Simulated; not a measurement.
# GdB6, r2SCAN: a self-consistent calculation at fixed positions

Program: an electronic-structure code (development build), plane waves with its own PAW datasets. The cell matches entry 1009053 of the Crystallography Open Database, at 0.978 times its volume per atom.

## Input

Lengths are in Å, energies in eV and positions fractional. Keys for the starting density, mixing and convergence are left out.

```yaml
crystal:
  lattice:
    - [4.08208621, 0.0, 0.0]
    - [0.0, 4.08208621, 0.0]
    - [0.0, 0.0, 4.08208621]
  atoms:
    - { symbol: Gd, position: [0.0, 0.0, 0.0] }
    - { symbol: B, position: [0.207, 0.5, 0.5] }
    - { symbol: B, position: [0.5, 0.207, 0.5] }
    - { symbol: B, position: [0.793, 0.5, 0.5] }
    - { symbol: B, position: [0.5, 0.793, 0.5] }
    - { symbol: B, position: [0.5, 0.5, 0.207] }
    - { symbol: B, position: [0.5, 0.5, 0.793] }
kpoints:
  mp_grid: { grid: [5, 5, 5], shift: [0.5, 0.5, 0.5] }
magnetization:
  spin_polarized: true
scf:
  occupations: { method: methfessel_paxton, width: 0.0335 }
hamiltonian:
  pseudopotentials: { kind: paw }
  xc: r2scan
basis:
  ecutwfc: 500
```

## Result

- Free energy: -10288.7344 eV per cell, -1469.8192 eV per atom (its zero depends on the PAW datasets)
- Energy extrapolated to zero smearing: -10288.7343 eV per cell
- Valence electrons: 36
- k-points at the start of the run: 10
- Spin: collinear
- Total spin moment of the cell: about 7.0 μB

Electrons near each atom are the smooth valence density's integral over a sphere (radii in Å: Gd 1.40, B 1.15). The spheres may overlap, only waves up to 11 Å⁻¹ are summed, and the values aren't ionic charges. The spin moments are the program's own, from other spheres that don't overlap.

| Atom | Electrons | Spin moment, μB |
|---|---|---|
| Gd 1 | 15.60 | 6.93 |
| B 2 | 3.80 | 0.00 |
| B 3 | 3.80 | 0.00 |
| B 4 | 3.80 | 0.00 |
| B 5 | 3.80 | 0.00 |
| B 6 | 3.80 | 0.00 |
| B 7 | 3.80 | 0.00 |

Long-wave Fourier components of the smooth valence density, as its integral over the cell times exp(-iG·r), in electrons:

| h k l | d, Å | Re | Im |
|---|---|---|---|
| 0 0 1 | 4.082 | 5.82 | 0.00 |
| 0 1 0 | 4.082 | 5.82 | 0.00 |
| 1 0 0 | 4.082 | 5.82 | 0.00 |
| 0 1 1 | 2.886 | 11.3 | 0.00 |
| 0 1 -1 | 2.886 | 11.3 | 0.00 |
| 1 0 1 | 2.886 | 11.3 | 0.00 |
| 1 0 -1 | 2.886 | 11.3 | 0.00 |
| 1 1 0 | 2.886 | 11.3 | 0.00 |
| 1 -1 0 | 2.886 | 11.3 | 0.00 |
| 1 1 1 | 2.357 | 9.65 | 0.00 |
| 1 1 -1 | 2.357 | 9.65 | 0.00 |
| 1 -1 1 | 2.357 | 9.65 | 0.00 |
| 1 -1 -1 | 2.357 | 9.65 | 0.00 |
| 0 0 2 | 2.041 | 8.10 | 0.00 |

This state isn't known to be the ground state.
